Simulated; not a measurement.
# Eu2Si2K2S8, PBE: a self-consistent calculation at fixed positions

Program: an electronic-structure code (development build), plane waves with its own PAW datasets. The cell matches entry 4319634 of the Crystallography Open Database, at 1.015 times its volume per atom.

## Input

Lengths are in Å, energies in eV and positions fractional. Keys for the starting density, mixing and convergence are left out.

```yaml
crystal:
  lattice:
    - [6.458216, 0.0, 0.0]
    - [0.0, 6.614998, 0.0]
    - [-2.636009, 0.0, 8.195452]
  atoms:
    - { symbol: Eu, position: [0.27007, 0.21137, 0.44926] }
    - { symbol: Eu, position: [0.72993, 0.71137, 0.55074] }
    - { symbol: Si, position: [0.7165, 0.1785, 0.32] }
    - { symbol: Si, position: [0.2835, 0.6785, 0.68] }
    - { symbol: K, position: [0.2251, 0.1914, 0.934] }
    - { symbol: K, position: [0.7749, 0.6914, 0.066] }
    - { symbol: S, position: [0.4811, 0.9418, 0.7095] }
    - { symbol: S, position: [0.5189, 0.4418, 0.2905] }
    - { symbol: S, position: [0.5205, 0.4424, 0.7267] }
    - { symbol: S, position: [0.4795, 0.9424, 0.2733] }
    - { symbol: S, position: [0.9116, 0.1777, 0.1645] }
    - { symbol: S, position: [0.0884, 0.6777, 0.8355] }
    - { symbol: S, position: [0.0858, 0.6324, 0.4343] }
    - { symbol: S, position: [0.9142, 0.1324, 0.5657] }
kpoints:
  mp_grid: { grid: [3, 3, 3], shift: [0.5, 0.0, 0.0] }
magnetization:
  spin_polarized: false
scf:
  occupations: { method: fermi_dirac }
  lower_state_search: "off"
hamiltonian:
  pseudopotentials: { kind: paw }
  xc: pbe
basis:
  ecutwfc: 420
```

## Result

- Free energy: -29102.6029 eV per cell, -2078.7573 eV per atom (its zero depends on the PAW datasets)
- Energy extrapolated to zero smearing: -29101.7700 eV per cell
- Valence electrons: 108
- k-points at the start of the run: 10
- Spin: not polarised

Electrons near each atom are the smooth valence density's integral over a sphere (radii in Å: Eu 1.40, Si 1.40, K 1.40, S 1.32). The spheres may overlap, only waves up to 11 Å⁻¹ are summed, and the values aren't ionic charges.

| Atom | Electrons |
|---|---|
| Eu 1 | 14.68 |
| Eu 2 | 14.68 |
| Si 3 | 4.18 |
| Si 4 | 4.18 |
| K 5 | 7.81 |
| K 6 | 7.81 |
| S 7 | 5.45 |
| S 8 | 5.45 |
| S 9 | 5.43 |
| S 10 | 5.43 |
| S 11 | 5.44 |
| S 12 | 5.44 |
| S 13 | 5.43 |
| S 14 | 5.43 |

Long-wave Fourier components of the smooth valence density, as the integral over the cell of the density times exp(-iG·r), in electrons:

| h k l | d, Å | Re | Im |
|---|---|---|---|
| 0 0 1 | 8.195 | -25.9 | 0.00 |
| 1 0 0 | 6.148 | -5.19 | 0.00 |
| 1 0 -1 | 5.853 | 2.03 | 0.00 |
| 0 1 1 | 5.147 | -11.3 | -3.16 |
| 0 1 -1 | 5.147 | 11.3 | 3.16 |
| 1 1 0 | 4.503 | -24.7 | -5.95 |
| 1 -1 0 | 4.503 | 24.7 | -5.95 |
| 1 1 -1 | 4.383 | 10.2 | -0.91 |
| 1 -1 -1 | 4.383 | -10.2 | -0.91 |
| 1 0 1 | 4.323 | 8.55 | 0.00 |
| 0 0 2 | 4.098 | 12.5 | 0.00 |
| 1 0 -2 | 4.026 | -11.9 | 0.00 |
| 1 1 1 | 3.619 | 7.75 | -0.17 |
| 1 -1 1 | 3.619 | -7.75 | -0.17 |

This state isn't known to be the ground state. Spin polarisation was switched off, and a magnetic state may lie much lower.
